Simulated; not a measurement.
# TmF3Rb, PBE +U with spin-orbit coupling: a self-consistent calculation at fixed positions

Program: an electronic-structure code (development build), plane waves with its own PAW datasets. The cell is a known structure type with other elements put in, at an estimated volume, with no exact symmetry. It was generated, and needn't be a real material.

## Input

Lengths are in Å, energies in eV and positions fractional. Keys for the starting density, mixing and convergence are left out.

```yaml
crystal:
  lattice:
    - [4.60206424, 0.0, 0.0]
    - [0.0, 4.60206424, 0.0]
    - [0.0, 0.0, 4.60206424]
  atoms:
    - { symbol: Tm, position: [0.996314625, 0.987985012, 0.983192036] }
    - { symbol: F, position: [0.490712629, 0.014522116, 0.007382958] }
    - { symbol: F, position: [0.986036782, 0.496162443, 0.994916329] }
    - { symbol: F, position: [0.981729954, 0.997659907, 0.503024591] }
    - { symbol: Rb, position: [0.503799023, 0.494815272, 0.505595396] }
kpoints:
  mp_grid: { grid: [4, 4, 4], shift: [0.5, 0.5, 0.5] }
magnetization:
  noncollinear: true
  spin_orbit: true
scf:
  occupations: { method: fermi_dirac }
hamiltonian:
  pseudopotentials: { kind: paw_fr }
  xc: pbe
  hubbard:
    projectors: all-electron-ortho-atomic
    sites: [{ species: Tm, l: f, u: 6.17, j: 0.85 }]
basis:
  ecutwfc: 420
```

## Result

- Free energy: -18626.1748 eV per cell, -3725.2350 eV per atom (its zero depends on the PAW datasets)
- Energy extrapolated to zero smearing: -18626.1084 eV per cell
- Valence electrons: 53
- k-points at the start of the run: 32
- Spin: spinor wavefunctions, with every site's spin moment under 0.01 μB

Electrons near each atom are the smooth valence density's integral over a sphere (radii in Å: Tm 1.40, F 0.96, Rb 1.40). The spheres may overlap, only waves up to 11 Å⁻¹ are summed, and the values aren't ionic charges.

| Atom | Electrons |
|---|---|
| Tm 1 | 20.89 |
| F 2 | 6.70 |
| F 3 | 6.70 |
| F 4 | 6.71 |
| Rb 5 | 7.45 |

Eigenvalues of the Hubbard occupation matrices (spin and orbital together):

- Tm 1 4f: 0.38 0.38 1.00 1.00 1.00 1.00 1.00 1.00 1.00 1.00 1.00 1.00 1.00 1.00

Long-wave Fourier components of the smooth valence density, as its integral over the cell times exp(-iG·r), in electrons:

| h k l | d, Å | Re | Im |
|---|---|---|---|
| 0 0 1 | 4.602 | 19.2 | 2.24 |
| 0 1 0 | 4.602 | 19.2 | 0.58 |
| 1 0 0 | 4.602 | 19.2 | 1.52 |
| 0 1 1 | 3.254 | 15.1 | 1.88 |
| 0 1 -1 | 3.254 | 15.4 | -0.60 |
| 1 0 1 | 3.254 | 15.2 | 1.93 |
| 1 0 -1 | 3.254 | 15.4 | -2.37 |
| 1 1 0 | 3.254 | 15.3 | 1.97 |
| 1 -1 0 | 3.254 | 15.4 | -1.78 |
| 1 1 1 | 2.657 | -4.34 | 2.20 |
| 1 1 -1 | 2.657 | -4.06 | -1.50 |
| 1 -1 1 | 2.657 | -4.08 | -0.34 |
| 1 -1 -1 | 2.657 | -4.18 | -4.04 |
| 0 0 2 | 2.301 | 29.5 | 2.30 |

A later search on this cell and these settings reached a lower state, so the state above isn't the ground state. An open f shell has many self-consistent states, and a run often ends in a higher one.
